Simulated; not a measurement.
# Al2LaK2, r2SCAN: a self-consistent calculation at fixed positions

Program: an electronic-structure code (development build), plane waves with its own PAW datasets. The cell is a known structure type with other elements put in, then strained and with its atoms displaced. It was generated, and needn't be a real material.

## Input

Lengths are in Å, energies in eV and positions fractional. Keys for the starting density, mixing and convergence are left out.

```yaml
crystal:
  lattice:
    - [0.12317, 4.865722, 0.017357]
    - [4.834268, 0.12317, 0.030569]
    - [2.439493, 2.472173, -6.434914]
  atoms:
    - { symbol: Al, position: [0.745318, 0.249648, 0.501427] }
    - { symbol: Al, position: [0.239919, 0.757312, 0.486097] }
    - { symbol: La, position: [0.99712, 0.992687, 0.999375] }
    - { symbol: K, position: [0.385564, 0.395633, 0.234767] }
    - { symbol: K, position: [0.629659, 0.616854, 0.752723] }
kpoints:
  mp_grid: { grid: [4, 4, 3], shift: [0.5, 0.0, 0.0] }
magnetization:
  spin_polarized: false
scf:
  occupations: { method: fermi_dirac }
  lower_state_search: "off"
hamiltonian:
  pseudopotentials: { kind: paw }
  xc: r2scan
basis:
  ecutwfc: 500
```

## Result

- Free energy: -10426.2877 eV per cell, -2085.2575 eV per atom (its zero depends on the PAW datasets)
- Energy extrapolated to zero smearing: -10426.2070 eV per cell
- Valence electrons: 35
- k-points at the start of the run: 24
- Spin: not polarised

Electrons near each atom are the smooth valence density's integral over a sphere (radii in Å: Al 1.40, La 1.40, K 1.40). The spheres may overlap, only waves up to 11 Å⁻¹ are summed, and the values aren't ionic charges.

| Atom | Electrons |
|---|---|
| Al 1 | 1.79 |
| Al 2 | 1.79 |
| La 3 | 8.09 |
| K 4 | 8.01 |
| K 5 | 8.01 |

Long-wave Fourier components of the smooth valence density, as its integral over the cell times exp(-iG·r), in electrons:

| h k l | d, Å | Re | Im |
|---|---|---|---|
| 0 0 1 | 6.458 | 4.90 | -0.11 |
| 1 0 0 | 4.559 | -2.83 | 0.57 |
| 0 1 0 | 4.542 | -3.45 | 0.70 |
| 1 0 1 | 4.540 | -3.27 | 0.20 |
| 0 1 1 | 4.506 | -2.33 | 0.32 |
| 1 1 1 | 3.516 | 14.4 | -0.31 |
| 1 -1 0 | 3.342 | 14.0 | -0.32 |
| 1 0 -1 | 3.234 | 11.3 | -0.53 |
| 0 1 -1 | 3.233 | 10.6 | -0.31 |
| 0 0 2 | 3.229 | -5.18 | -0.72 |
| 1 0 2 | 3.213 | 11.2 | 0.34 |
| 0 1 2 | 3.195 | 11.4 | 0.50 |
| 1 1 0 | 3.106 | 6.15 | 0.20 |
| 1 1 2 | 3.071 | 4.95 | 0.39 |

This state isn't known to be the ground state.
